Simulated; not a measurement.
# SnNbRh, a composed functional: a self-consistent calculation at fixed positions

Program: an electronic-structure code (development build), plane waves with its own PAW datasets. The cell is strained, with displaced atoms. It was generated, and needn't be a real material.

## Input

Lengths are in Å, energies in eV and positions fractional. Keys for the starting density, mixing and convergence are left out.

```yaml
crystal:
  lattice:
    - [0.08811, 3.085233, 3.137626]
    - [3.106385, 0.049185, 3.176551]
    - [3.103731, 3.121504, 0.051839]
  atoms:
    - { symbol: Sn, position: [0.242678, 0.226527, 0.28825] }
    - { symbol: Nb, position: [0.961335, 0.950709, 0.004149], spin: 1.0 }
    - { symbol: Rh, position: [0.436719, 0.564857, 0.487366], spin: 1.0 }
kpoints:
  mp_grid: { grid: [3, 3, 3], shift: [0, 0, 0] }
magnetization:
  spin_polarized: true
scf:
  occupations: { method: fermi_dirac }
hamiltonian:
  pseudopotentials: { kind: paw }
  xc:
    exchange: pbe
    correlation: pbe
    exx: [{ coeff: 0.18, omega: 1.198 }, { coeff: 0.096 }]
basis:
  ecutwfc: 420
```

## Result

The hybrid ran on the mesh above. Its free energy and density were then corrected to a 5×5×5 mesh, by adding the change that a PBE run showed between the two meshes.

- Free energy: -16982.5844 eV per cell, -5660.8615 eV per atom (its zero depends on the PAW datasets)
- Valence electrons: 44
- k-points at the start of the run: 14
- Spin: collinear, with every site's spin moment under 0.01 μB

Electrons near each atom are the smooth valence density's integral over a sphere (radii in Å: Sn 1.40, Nb 1.40, Rh 1.40). The spheres may overlap, only waves up to 11 Å⁻¹ are summed, and the values aren't ionic charges.

| Atom | Electrons |
|---|---|
| Sn 1 | 12.94 |
| Nb 2 | 11.37 |
| Rh 3 | 16.42 |

Long-wave Fourier components of the smooth valence density, as the integral over the cell of the density times exp(-iG·r), in electrons:

| h k l | d, Å | Re | Im |
|---|---|---|---|
| 1 1 1 | 3.641 | -4.85 | 12.7 |
| 0 1 0 | 3.563 | -2.26 | -1.84 |
| 0 0 1 | 3.561 | -6.41 | -10.2 |
| 1 0 0 | 3.504 | -3.09 | -12.0 |
| 1 1 0 | 3.130 | 8.73 | 1.94 |
| 1 0 1 | 3.078 | 8.21 | 8.19 |
| 0 1 1 | 3.059 | 8.58 | -0.82 |
| 1 2 1 | 2.220 | 16.2 | 1.34 |
| 1 1 2 | 2.200 | 17.1 | 1.59 |
| 2 1 1 | 2.199 | 15.9 | 6.52 |
| 0 1 -1 | 2.191 | 16.2 | 0.08 |
| 1 0 -1 | 2.156 | 16.6 | 5.06 |
| 1 -1 0 | 2.140 | 14.8 | 4.43 |
| 2 2 1 | 1.903 | -3.80 | -2.08 |

This state isn't known to be the ground state.
